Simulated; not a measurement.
# PbSb2O4Cl2, a composed functional: a self-consistent calculation at fixed positions

Program: an electronic-structure code (development build), plane waves with its own PAW datasets. The cell is a crystal's, with a point defect. It was generated, and needn't be a real material.

## Input

Lengths are in Å, energies in eV and positions fractional. Keys for the starting density, mixing and convergence are left out.

```yaml
crystal:
  lattice:
    - [5.670695, -0.001683, -0.022545]
    - [2.837186, -6.229373, -0.000908]
    - [0.021921, 0.009223, -5.476491]
  atoms:
    - { symbol: Pb, position: [0.384482, 0.234348, 0.746015] }
    - { symbol: Sb, position: [0.088553, 0.841187, 0.741029] }
    - { symbol: Sb, position: [0.919133, 0.160757, 0.256321] }
    - { symbol: O, position: [0.22532, 0.997672, 0.998388] }
    - { symbol: O, position: [0.779188, 0.99661, 0.49745] }
    - { symbol: O, position: [0.778816, 0.000294, 0.994952] }
    - { symbol: O, position: [0.221541, 0.994806, 0.503591] }
    - { symbol: Cl, position: [0.746728, 0.506664, 0.742859] }
    - { symbol: Cl, position: [0.269754, 0.48793, 0.246408] }
kpoints:
  mp_grid: { grid: [4, 3, 4], shift: [0.5, 0.5, 0.0] }
magnetization:
  spin_polarized: false
scf:
  occupations: { method: fermi_dirac }
  lower_state_search: "off"
hamiltonian:
  pseudopotentials: { kind: paw }
  xc: { exchange: { slater: 0.21, rpw86: 0.79 }, correlation: pbe }
basis:
  ecutwfc: 420
```

## Result

- Free energy: -29280.6678 eV per cell, -3253.4075 eV per atom (its zero depends on the PAW datasets)
- Energy extrapolated to zero smearing: -29280.5805 eV per cell
- Valence electrons: 82
- k-points at the start of the run: 24
- Spin: not polarised

Electrons near each atom are the smooth valence density's integral over a sphere (radii in Å: Pb 1.40, Sb 1.40, O 0.95, Cl 1.28). The spheres may overlap, only waves up to 11 Å⁻¹ are summed, and the values aren't ionic charges.

| Atom | Electrons |
|---|---|
| Pb 1 | 11.72 |
| Sb 2 | 13.16 |
| Sb 3 | 13.02 |
| O 4 | 5.57 |
| O 5 | 5.60 |
| O 6 | 5.56 |
| O 7 | 5.64 |
| Cl 8 | 6.07 |
| Cl 9 | 6.09 |

Long-wave Fourier components of the smooth valence density, as its integral over the cell times exp(-iG·r), in electrons:

| h k l | d, Å | Re | Im |
|---|---|---|---|
| 0 1 0 | 6.229 | 25.4 | -11.3 |
| 0 0 1 | 5.476 | -1.56 | 11.2 |
| 1 1 0 | 5.162 | 17.3 | 6.63 |
| 1 0 0 | 5.160 | 15.3 | -7.54 |
| 0 1 -1 | 4.120 | 8.55 | -1.39 |
| 0 1 1 | 4.106 | -9.45 | 1.11 |
| 1 0 1 | 3.772 | 6.58 | -6.43 |
| 1 1 1 | 3.767 | -7.05 | -6.43 |
| 1 1 -1 | 3.745 | 5.45 | 6.49 |
| 1 0 -1 | 3.739 | -8.18 | 6.24 |
| 1 2 0 | 3.351 | 10.6 | 6.44 |
| 1 -1 0 | 3.349 | 9.64 | -6.70 |
| 0 2 0 | 3.114 | 10.3 | -0.45 |
| 1 -1 1 | 2.867 | 28.8 | 4.00 |

This state isn't known to be the ground state.
